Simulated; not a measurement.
# C2H6, PBE: a self-consistent calculation at fixed positions

Program: an electronic-structure code (development build), plane waves with its own PAW datasets. The system is an isolated atom, molecule or cluster in a periodic box.

## Input

Lengths are in Å, energies in eV and positions fractional. Keys for the starting density, mixing and convergence are left out.

```yaml
crystal:
  lattice:
    - [11.310207, 0.0, 0.0]
    - [0.0, 11.89673, 0.0]
    - [0.0, 0.0, 11.751384]
  atoms:
    - { symbol: C, position: [0.497850556, 0.556945298, 0.47911285] }
    - { symbol: C, position: [0.521420177, 0.436379425, 0.521027564] }
    - { symbol: H, position: [0.547808535, 0.61414162, 0.529357767] }
    - { symbol: H, position: [0.524087086, 0.562521295, 0.390630837] }
    - { symbol: H, position: [0.405868175, 0.574698703, 0.487641244] }
    - { symbol: H, position: [0.541550778, 0.438929857, 0.609369163] }
    - { symbol: H, position: [0.443087992, 0.38585838, 0.505678316] }
    - { symbol: H, position: [0.594131825, 0.40192714, 0.474165267] }
kpoints:
  mp_grid: { grid: [1, 1, 1], shift: [0.0, 0.0, 0.0] }
magnetization:
  spin_polarized: false
scf:
  occupations: { method: fermi_dirac }
  lower_state_search: "off"
hamiltonian:
  pseudopotentials: { kind: paw }
  xc: pbe
basis:
  ecutwfc: 420
```

## Result

- Free energy: -598.6839 eV per cell, -74.8355 eV per atom (its zero depends on the PAW datasets)
- Energy extrapolated to zero smearing: -598.6839 eV per cell
- Valence electrons: 14
- k-points at the start of the run: 1
- Spin: not polarised

Electrons near each atom are the smooth valence density's integral over a sphere (radii in Å: C 1.06, H 0.66). The spheres may overlap, only waves up to 11 Å⁻¹ are summed, and the values aren't ionic charges.

| Atom | Electrons |
|---|---|
| C 1 | 4.68 |
| C 2 | 4.67 |
| H 3 | 0.91 |
| H 4 | 0.89 |
| H 5 | 0.91 |
| H 6 | 0.91 |
| H 7 | 0.89 |
| H 8 | 0.90 |

Long-wave Fourier components of the smooth valence density, as its integral over the cell times exp(-iG·r), in electrons:

| h k l | d, Å | Re | Im |
|---|---|---|---|
| 0 1 0 | 11.897 | -12.1 | -0.27 |
| 0 0 1 | 11.751 | -13.0 | -0.02 |
| 1 0 0 | 11.310 | -13.0 | 0.81 |
| 0 1 1 | 8.360 | 11.9 | 0.30 |
| 0 1 -1 | 8.360 | 10.6 | 0.22 |
| 1 1 0 | 8.197 | 11.7 | -0.48 |
| 1 -1 0 | 8.197 | 10.9 | -0.89 |
| 1 0 1 | 8.149 | 12.0 | -0.68 |
| 1 0 -1 | 8.149 | 12.3 | -0.70 |
| 1 1 1 | 6.723 | -11.4 | 0.37 |
| 1 1 -1 | 6.723 | -10.3 | 0.40 |
| 1 -1 1 | 6.723 | -9.32 | 0.75 |
| 1 -1 -1 | 6.723 | -10.9 | 0.83 |
| 0 2 0 | 5.948 | 7.39 | 0.32 |

This state isn't known to be the ground state.
